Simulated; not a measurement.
# Cs3AlP6, PBE: a self-consistent calculation at fixed positions

Program: an electronic-structure code (development build), plane waves with its own PAW datasets. The cell is a known structure type with other elements put in, at an estimated volume. It was generated, and needn't be a real material.

## Input

Lengths are in Å, energies in eV and positions fractional. Keys for the starting density, mixing and convergence are left out.

```yaml
crystal:
  lattice:
    - [0.0, 4.986035, 4.986035]
    - [4.986035, 0.0, 4.986035]
    - [4.986035, 4.986035, 0.0]
  atoms:
    - { symbol: Cs, position: [0.75, 0.75, 0.75] }
    - { symbol: Cs, position: [0.25, 0.25, 0.25] }
    - { symbol: Cs, position: [0.0, 0.0, 0.0] }
    - { symbol: Al, position: [0.5, 0.5, 0.5] }
    - { symbol: P, position: [0.3067, 0.6933, 0.6933] }
    - { symbol: P, position: [0.6933, 0.3067, 0.6933] }
    - { symbol: P, position: [0.6933, 0.3067, 0.3067] }
    - { symbol: P, position: [0.3067, 0.6933, 0.3067] }
    - { symbol: P, position: [0.6933, 0.6933, 0.3067] }
    - { symbol: P, position: [0.3067, 0.3067, 0.6933] }
kpoints:
  mp_grid: { grid: [3, 3, 3], shift: [0.0, 0.0, 0.0] }
magnetization:
  spin_polarized: false
scf:
  occupations: { method: fermi_dirac, width: 0.0379 }
  lower_state_search: "off"
hamiltonian:
  pseudopotentials: { kind: paw }
  xc: pbe
basis:
  ecutwfc: 420
```

## Result

- Free energy: -22069.8177 eV per cell, -2206.9818 eV per atom (its zero depends on the PAW datasets)
- Energy extrapolated to zero smearing: -22069.7999 eV per cell
- Valence electrons: 60
- k-points at the start of the run: 4
- Spin: not polarised

Electrons near each atom are the smooth valence density's integral over a sphere (radii in Å: Cs 1.40, Al 1.40, P 1.39). The spheres may overlap, only waves up to 11 Å⁻¹ are summed, and the values aren't ionic charges.

| Atom | Electrons |
|---|---|
| Cs 1 | 6.71 |
| Cs 2 | 6.71 |
| Cs 3 | 6.79 |
| Al 4 | 5.68 |
| P 5 | 4.59 |
| P 6 | 4.59 |
| P 7 | 4.59 |
| P 8 | 4.59 |
| P 9 | 4.59 |
| P 10 | 4.59 |

Long-wave Fourier components of the smooth valence density, as its integral over the cell times exp(-iG·r), in electrons:

| h k l | d, Å | Re | Im |
|---|---|---|---|
| 0 1 0 | 5.757 | -3.56 | 0.00 |
| 1 0 0 | 5.757 | -3.56 | 0.00 |
| 1 1 1 | 5.757 | -3.56 | 0.00 |
| 0 0 1 | 5.757 | -3.56 | 0.00 |
| 0 1 1 | 4.986 | 4.61 | 0.00 |
| 1 0 1 | 4.986 | 4.61 | 0.00 |
| 1 1 0 | 4.986 | 4.61 | 0.00 |
| 1 2 1 | 3.526 | 10.4 | 0.00 |
| 1 -1 0 | 3.526 | 10.4 | 0.00 |
| 2 1 1 | 3.526 | 10.4 | 0.00 |
| 0 1 -1 | 3.526 | 10.4 | 0.00 |
| 1 0 -1 | 3.526 | 10.4 | 0.00 |
| 1 1 2 | 3.526 | 10.4 | 0.00 |
| 0 2 1 | 3.007 | 2.97 | 0.00 |

This state isn't known to be the ground state.
